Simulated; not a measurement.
# Mn2Sn4Sr2, PBE: a self-consistent calculation at fixed positions

Program: an electronic-structure code (development build), plane waves with its own PAW datasets. The cell is a known structure type with other elements put in, at an estimated volume. It was generated, and needn't be a real material.

## Input

Lengths are in Å, energies in eV and positions fractional. Keys for the starting density, mixing and convergence are left out.

```yaml
crystal:
  lattice:
    - [0.0, 4.379352, 0.0]
    - [4.379352, 0.0, 0.0]
    - [2.189676, 2.189676, -11.765279]
  atoms:
    - { symbol: Mn, position: [0.75, 0.25, 0.5] }
    - { symbol: Mn, position: [0.25, 0.75, 0.5] }
    - { symbol: Sn, position: [0.5, 0.0, 0.0] }
    - { symbol: Sn, position: [0.0, 0.5, 0.0] }
    - { symbol: Sn, position: [0.3179, 0.3179, 0.3642] }
    - { symbol: Sn, position: [0.6821, 0.6821, 0.6358] }
    - { symbol: Sr, position: [0.1123, 0.1123, 0.7754] }
    - { symbol: Sr, position: [0.8877, 0.8877, 0.2246] }
kpoints:
  mp_grid: { grid: [4, 4, 2], shift: [0.0, 0.0, 0.0] }
magnetization:
  spin_polarized: false
scf:
  occupations: { method: fermi_dirac }
  lower_state_search: "off"
hamiltonian:
  pseudopotentials: { kind: paw }
  xc: pbe
basis:
  ecutwfc: 420
```

## Result

- Free energy: -38982.2201 eV per cell, -4872.7775 eV per atom (its zero depends on the PAW datasets)
- Energy extrapolated to zero smearing: -38981.9834 eV per cell
- Valence electrons: 106
- k-points at the start of the run: 14
- Spin: not polarised

Electrons near each atom are the smooth valence density's integral over a sphere (radii in Å: Mn 1.40, Sn 1.40, Sr 1.40). The spheres may overlap, only waves up to 11 Å⁻¹ are summed, and the values aren't ionic charges.

| Atom | Electrons |
|---|---|
| Mn 1 | 14.20 |
| Mn 2 | 14.20 |
| Sn 3 | 12.23 |
| Sn 4 | 12.23 |
| Sn 5 | 12.37 |
| Sn 6 | 12.37 |
| Sr 7 | 8.02 |
| Sr 8 | 8.02 |

Long-wave Fourier components of the smooth valence density, as its integral over the cell times exp(-iG·r), in electrons:

| h k l | d, Å | Re | Im |
|---|---|---|---|
| 0 0 1 | 11.765 | -17.1 | 0.00 |
| 0 0 2 | 5.883 | 32.8 | 0.00 |
| 0 1 0 | 4.305 | 1.12 | 0.00 |
| 0 1 1 | 4.305 | 1.12 | 0.00 |
| 1 0 0 | 4.305 | 1.12 | 0.00 |
| 1 0 1 | 4.305 | 1.12 | 0.00 |
| 0 0 3 | 3.922 | 7.00 | 0.00 |
| 0 1 -1 | 3.824 | 12.7 | 0.00 |
| 1 0 -1 | 3.824 | 12.7 | 0.00 |
| 0 1 2 | 3.824 | 12.7 | 0.00 |
| 1 0 2 | 3.824 | 12.7 | 0.00 |
| 0 1 3 | 3.206 | -23.7 | 0.00 |
| 0 1 -2 | 3.206 | -23.7 | 0.00 |
| 1 0 3 | 3.206 | -23.7 | 0.00 |

This state isn't known to be the ground state.
